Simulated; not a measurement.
# InSiTe3, a composed functional: a self-consistent calculation at fixed positions

Program: an electronic-structure code (development build), plane waves with its own PAW datasets. The cell matches entry 1540884 of the Crystallography Open Database, at 1.018 times its volume per atom.

## Input

Lengths are in Å, energies in eV and positions fractional. Keys for the starting density, mixing and convergence are left out.

```yaml
crystal:
  lattice:
    - [3.541352, 6.1338, 0.0]
    - [-3.541352, 6.1338, 0.0]
    - [0.0, 0.0, 7.142053]
  atoms:
    - { symbol: In, position: [0.3333, 0.3334, 0.4999] }
    - { symbol: Si, position: [0.0, 0.0, 0.3382] }
    - { symbol: Te, position: [0.0, 0.6601, 0.23403] }
    - { symbol: Te, position: [0.3399, 0.0, 0.23403] }
    - { symbol: Te, position: [0.6601, 0.3399, 0.23403] }
kpoints:
  mp_grid: { grid: [2, 2, 2], shift: [0, 0, 0] }
magnetization:
  spin_polarized: false
scf:
  occupations: { method: fermi_dirac }
hamiltonian:
  pseudopotentials: { kind: paw }
  xc: { preset: r2scan0, exx: 0.07 }
basis:
  ecutwfc: 500
```

## Result

The hybrid ran on the mesh above. Its free energy and density were then corrected to a 3×3×3 mesh, by adding the change that an r2SCAN run showed between the two meshes.

- Free energy: -27233.6248 eV per cell, -5446.7250 eV per atom (its zero depends on the PAW datasets)
- Valence electrons: 65
- k-points at the start of the run: 8
- Spin: not polarised

Electrons near each atom are the smooth valence density's integral over a sphere (radii in Å: In 1.40, Si 1.40, Te 1.40). The spheres may overlap, only waves up to 11 Å⁻¹ are summed, and the values aren't ionic charges.

| Atom | Electrons |
|---|---|
| In 1 | 11.29 |
| Si 2 | 3.15 |
| Te 3 | 14.05 |
| Te 4 | 14.05 |
| Te 5 | 14.05 |

Long-wave Fourier components of the smooth valence density, as the integral over the cell of the density times exp(-iG·r), in electrons:

| h k l | d, Å | Re | Im |
|---|---|---|---|
| 0 0 1 | 7.142 | -8.81 | -45.5 |
| 0 1 0 | 6.134 | -3.71 | -9.55 |
| 1 0 0 | 6.134 | -3.71 | -9.55 |
| 1 1 0 | 6.134 | -3.71 | 9.55 |
| 0 1 1 | 4.653 | 3.86 | 7.56 |
| 0 1 -1 | 4.653 | 3.82 | 9.65 |
| 1 0 1 | 4.653 | 3.85 | 7.56 |
| 1 0 -1 | 4.653 | 3.82 | 9.65 |
| 1 1 1 | 4.653 | 3.82 | -9.65 |
| 1 1 -1 | 4.653 | 3.85 | -7.56 |
| 0 0 2 | 3.571 | -23.7 | -4.89 |
| 1 -1 0 | 3.541 | -5.92 | -27.7 |
| 1 2 0 | 3.541 | -5.92 | -27.7 |
| 2 1 0 | 3.541 | -5.92 | 27.7 |

This state isn't known to be the ground state.
